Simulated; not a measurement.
# Cr2F10Sr2, r2SCAN: a self-consistent calculation at fixed positions

Program: an electronic-structure code (development build), plane waves with its own PAW datasets. The cell is a known structure type with other elements put in, at an estimated volume. It was generated, and needn't be a real material.

## Input

Lengths are in Å, energies in eV and positions fractional. Keys for the starting density, mixing and convergence are left out.

```yaml
crystal:
  lattice:
    - [4.629825, 3.32751, 0.0]
    - [4.629825, -3.32751, 0.0]
    - [3.377392, 0.0, -6.970948]
  atoms:
    - { symbol: Cr, position: [0.0, 0.0, 0.0] }
    - { symbol: Cr, position: [0.0, 0.0, 0.5] }
    - { symbol: F, position: [0.7497, 0.7957, 0.1174] }
    - { symbol: F, position: [0.2043, 0.2503, 0.3826] }
    - { symbol: F, position: [0.2503, 0.2043, 0.8826] }
    - { symbol: F, position: [0.7957, 0.7497, 0.6174] }
    - { symbol: Sr, position: [0.5426, 0.4574, 0.75] }
    - { symbol: Sr, position: [0.4574, 0.5426, 0.25] }
    - { symbol: F, position: [0.7163, 0.3031, 0.0291] }
    - { symbol: F, position: [0.6969, 0.2837, 0.4709] }
    - { symbol: F, position: [0.2837, 0.6969, 0.9709] }
    - { symbol: F, position: [0.3031, 0.7163, 0.5291] }
    - { symbol: F, position: [0.9279, 0.0721, 0.75] }
    - { symbol: F, position: [0.0721, 0.9279, 0.25] }
kpoints:
  mp_grid: { grid: [4, 4, 3], shift: [0.0, 0.0, 0.0] }
magnetization:
  spin_polarized: false
scf:
  occupations: { method: fermi_dirac }
  lower_state_search: "off"
hamiltonian:
  pseudopotentials: { kind: paw }
  xc: r2scan
basis:
  ecutwfc: 500
```

## Result

- Free energy: -21988.2788 eV per cell, -1570.5913 eV per atom (its zero depends on the PAW datasets)
- Energy extrapolated to zero smearing: -21987.9556 eV per cell
- Valence electrons: 118
- k-points at the start of the run: 17
- Spin: not polarised

Electrons near each atom are the smooth valence density's integral over a sphere (radii in Å: Cr 1.40, F 0.96, Sr 1.40). The spheres may overlap, only waves up to 11 Å⁻¹ are summed, and the values aren't ionic charges.

| Atom | Electrons |
|---|---|
| Cr 1 | 13.87 |
| Cr 2 | 13.87 |
| F 3 | 6.75 |
| F 4 | 6.75 |
| F 5 | 6.75 |
| F 6 | 6.75 |
| Sr 7 | 8.14 |
| Sr 8 | 8.14 |
| F 9 | 6.76 |
| F 10 | 6.76 |
| F 11 | 6.76 |
| F 12 | 6.76 |
| F 13 | 6.75 |
| F 14 | 6.75 |

Long-wave Fourier components of the smooth valence density, as its integral over the cell times exp(-iG·r), in electrons:

| h k l | d, Å | Re | Im |
|---|---|---|---|
| 0 1 0 | 5.200 | 17.7 | 0.00 |
| 1 0 0 | 5.200 | 17.7 | 0.00 |
| 1 0 1 | 4.848 | -5.66 | 0.00 |
| 0 1 1 | 4.848 | 5.66 | 0.00 |
| 1 1 0 | 4.167 | 47.4 | 0.00 |
| 0 1 -1 | 3.712 | -2.63 | 0.00 |
| 1 0 -1 | 3.712 | 2.63 | 0.00 |
| 1 1 2 | 3.538 | 22.7 | 0.00 |
| 0 0 2 | 3.486 | 21.6 | 0.00 |
| 1 0 2 | 3.347 | 36.5 | 0.00 |
| 0 1 2 | 3.347 | 36.5 | 0.00 |
| 1 -1 0 | 3.328 | 37.9 | 0.00 |
| 1 -1 1 | 3.003 | -1.71 | 0.00 |
| 1 -1 -1 | 3.003 | 1.71 | 0.00 |

This state isn't known to be the ground state.
